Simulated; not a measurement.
# Pr2O2Br2, r2SCAN: a self-consistent calculation at fixed positions

Program: an electronic-structure code (development build), plane waves with its own PAW datasets. The cell is a slab in vacuum. It was generated, and needn't be a real material.

## Input

Lengths are in Å, energies in eV and positions fractional. Keys for the starting density, mixing and convergence are left out.

```yaml
crystal:
  lattice:
    - [7.308987, 0.0, 0.0]
    - [-0.162813, 3.913078, 0.0]
    - [0.0, 0.0, 19.32656951]
  atoms:
    - { symbol: Pr, position: [0.148638, 0.284022, 0.44765214], spin: 2.0 }
    - { symbol: Pr, position: [0.817884, 0.792855, 0.55458594], spin: 2.0 }
    - { symbol: O, position: [0.966121, 0.787034, 0.45337851] }
    - { symbol: O, position: [0.94796, 0.311638, 0.5530785] }
    - { symbol: Br, position: [0.633445, 0.284051, 0.43980904] }
    - { symbol: Br, position: [0.326784, 0.871668, 0.56019096] }
kpoints:
  mp_grid: { grid: [3, 5, 1], shift: [0.5, 0.0, 0.0] }
magnetization:
  spin_polarized: true
scf:
  occupations: { method: fermi_dirac }
hamiltonian:
  pseudopotentials: { kind: paw }
  xc: r2scan
efield:
  axis: 3
  dipole_correction: true
  amplitude: 0.18
basis:
  ecutwfc: 500
```

## Result

- Free energy: -20630.4408 eV per cell, -3438.4068 eV per atom (its zero depends on the PAW datasets)
- Energy extrapolated to zero smearing: -20630.4046 eV per cell
- Valence electrons: 52
- k-points at the start of the run: 8
- Spin: collinear
- Total spin moment of the cell: about 4.0 μB

Electrons near each atom are the smooth valence density's integral over a sphere (radii in Å: Pr 1.40, O 0.95, Br 1.40). The spheres may overlap, only waves up to 11 Å⁻¹ are summed, and the values aren't ionic charges. The spin moments are the program's own, from other spheres that don't overlap.

| Atom | Electrons | Spin moment, μB |
|---|---|---|
| Pr 1 | 10.34 | 2.02 |
| Pr 2 | 10.55 | 1.80 |
| O 3 | 5.67 | -0.07 |
| O 4 | 5.72 | -0.07 |
| Br 5 | 6.09 | -0.02 |
| Br 6 | 6.10 | -0.02 |

Long-wave Fourier components of the smooth valence density, as its integral over the cell times exp(-iG·r), in electrons:

| h k l | d, Å | Re | Im |
|---|---|---|---|
| 0 0 1 | 19.327 | -48.1 | 0.37 |
| 0 0 2 | 9.663 | 37.5 | -0.61 |
| 1 0 0 | 7.303 | 15.1 | 3.48 |
| 1 0 1 | 6.831 | -16.6 | -3.09 |
| 1 0 -1 | 6.831 | -12.1 | -3.39 |
| 0 0 3 | 6.442 | -23.1 | 0.62 |
| 1 0 2 | 5.826 | 16.4 | 2.40 |
| 1 0 -2 | 5.826 | 7.89 | 2.75 |
| 0 0 4 | 4.832 | 8.19 | -0.39 |
| 1 0 3 | 4.831 | -14.5 | -1.61 |
| 1 0 -3 | 4.831 | -2.96 | -1.63 |
| 1 0 4 | 4.029 | 11.3 | 0.88 |
| 1 0 -4 | 4.029 | -1.92 | 0.26 |
| 0 1 0 | 3.913 | 1.69 | -0.97 |

This state isn't known to be the ground state. An open f shell has many self-consistent states, and a run often ends in a higher one.
